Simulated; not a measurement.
# Co2HoSi2, PBE: a self-consistent calculation at fixed positions

Program: an electronic-structure code (development build), plane waves with its own PAW datasets. The cell is a known structure type with other elements put in, then strained and with its atoms displaced. It was generated, and needn't be a real material.

## Input

Lengths are in Å, energies in eV and positions fractional. Keys for the starting density, mixing and convergence are left out.

```yaml
crystal:
  lattice:
    - [-0.01449, 3.891466, -0.020268]
    - [3.878007, -0.01449, 0.033258]
    - [1.891529, 1.963005, -4.760474]
  atoms:
    - { symbol: Co, position: [0.785508, 0.238326, 0.496671] }
    - { symbol: Co, position: [0.30071, 0.827442, 0.498369] }
    - { symbol: Ho, position: [0.002162, 0.07164, 0.012507] }
    - { symbol: Si, position: [0.336666, 0.358881, 0.251189] }
    - { symbol: Si, position: [0.555063, 0.564867, 0.811935] }
kpoints:
  mp_grid: { grid: [5, 5, 4], shift: [0.5, 0.0, 0.5] }
magnetization:
  spin_polarized: false
scf:
  occupations: { method: fermi_dirac }
  lower_state_search: "off"
hamiltonian:
  pseudopotentials: { kind: paw }
  xc: pbe
basis:
  ecutwfc: 420
```

## Result

- Free energy: -22841.7222 eV per cell, -4568.3444 eV per atom (its zero depends on the PAW datasets)
- Energy extrapolated to zero smearing: -22841.3720 eV per cell
- Valence electrons: 63
- k-points at the start of the run: 50
- Spin: not polarised

Electrons near each atom are the smooth valence density's integral over a sphere (radii in Å: Co 1.39, Ho 1.40, Si 1.40). The spheres may overlap, only waves up to 11 Å⁻¹ are summed, and the values aren't ionic charges.

| Atom | Electrons |
|---|---|
| Co 1 | 17.14 |
| Co 2 | 17.15 |
| Ho 3 | 19.22 |
| Si 4 | 4.63 |
| Si 5 | 3.98 |

Long-wave Fourier components of the smooth valence density, as its integral over the cell times exp(-iG·r), in electrons:

| h k l | d, Å | Re | Im |
|---|---|---|---|
| 0 0 1 | 4.766 | -11.8 | -2.03 |
| 1 0 1 | 3.616 | 14.0 | -2.17 |
| 0 1 0 | 3.613 | 18.5 | -8.94 |
| 1 0 0 | 3.590 | 11.5 | -0.79 |
| 0 1 1 | 3.571 | 2.95 | -6.33 |
| 1 -1 0 | 2.757 | -10.2 | 7.09 |
| 1 1 1 | 2.737 | -7.94 | 4.33 |
| 0 1 -1 | 2.478 | 5.29 | -2.68 |
| 1 0 2 | 2.474 | 10.7 | -1.66 |
| 1 0 -1 | 2.449 | 12.8 | 0.74 |
| 0 1 2 | 2.438 | 16.2 | -7.73 |
| 1 -1 1 | 2.407 | 32.3 | 2.91 |
| 0 0 2 | 2.383 | 32.3 | -0.70 |
| 1 1 0 | 2.378 | 28.5 | -14.5 |

This state isn't known to be the ground state.
